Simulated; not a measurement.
# Mn2Ba2Ge2, PBE: a self-consistent calculation at fixed positions

Program: an electronic-structure code (development build), plane waves with its own PAW datasets. The cell is a known structure type with other elements put in, then strained and with its atoms displaced. It was generated, and needn't be a real material.

## Input

Lengths are in Å, energies in eV and positions fractional. Keys for the starting density, mixing and convergence are left out.

```yaml
crystal:
  lattice:
    - [4.622594, -0.003694, 0.006143]
    - [-0.003694, 4.622835, -0.000871]
    - [0.010499, -0.001489, 7.910329]
  atoms:
    - { symbol: Mn, position: [0.00495, 0.99811, 0.999034] }
    - { symbol: Mn, position: [0.491053, 0.497771, 0.999663] }
    - { symbol: Ba, position: [0.494135, 0.974551, 0.677726] }
    - { symbol: Ba, position: [0.002814, 0.502937, 0.338416] }
    - { symbol: Ge, position: [0.49724, 0.001571, 0.208847] }
    - { symbol: Ge, position: [0.998118, 0.496528, 0.789868] }
kpoints:
  mp_grid: { grid: [4, 4, 3], shift: [0.0, 0.5, 0.0] }
magnetization:
  spin_polarized: false
scf:
  occupations: { method: fermi_dirac }
  lower_state_search: "off"
hamiltonian:
  pseudopotentials: { kind: paw }
  xc: pbe
basis:
  ecutwfc: 420
```

## Result

- Free energy: -28284.8324 eV per cell, -4714.1387 eV per atom (its zero depends on the PAW datasets)
- Energy extrapolated to zero smearing: -28284.6160 eV per cell
- Valence electrons: 78
- k-points at the start of the run: 24
- Spin: not polarised

Electrons near each atom are the smooth valence density's integral over a sphere (radii in Å: Mn 1.40, Ba 1.40, Ge 1.40). The spheres may overlap, only waves up to 11 Å⁻¹ are summed, and the values aren't ionic charges.

| Atom | Electrons |
|---|---|
| Mn 1 | 13.97 |
| Mn 2 | 13.97 |
| Ba 3 | 7.38 |
| Ba 4 | 7.34 |
| Ge 5 | 12.76 |
| Ge 6 | 12.78 |

Long-wave Fourier components of the smooth valence density, as its integral over the cell times exp(-iG·r), in electrons:

| h k l | d, Å | Re | Im |
|---|---|---|---|
| 0 0 1 | 7.910 | 27.0 | 0.56 |
| 0 1 0 | 4.623 | -0.07 | 0.68 |
| 1 0 0 | 4.623 | 0.01 | -1.51 |
| 1 0 1 | 3.996 | -0.75 | 11.7 |
| 0 1 -1 | 3.992 | 1.11 | 12.0 |
| 0 1 1 | 3.991 | 0.03 | -13.1 |
| 1 0 -1 | 3.986 | -0.31 | -13.5 |
| 0 0 2 | 3.955 | -1.19 | 0.59 |
| 1 -1 0 | 3.271 | -6.47 | 0.29 |
| 1 1 0 | 3.266 | -6.41 | -0.49 |
| 1 -1 1 | 3.025 | 18.7 | -0.32 |
| 1 -1 -1 | 3.021 | 20.1 | -0.15 |
| 1 1 1 | 3.021 | 20.3 | 0.62 |
| 1 1 -1 | 3.017 | 18.4 | 0.70 |

This state isn't known to be the ground state.
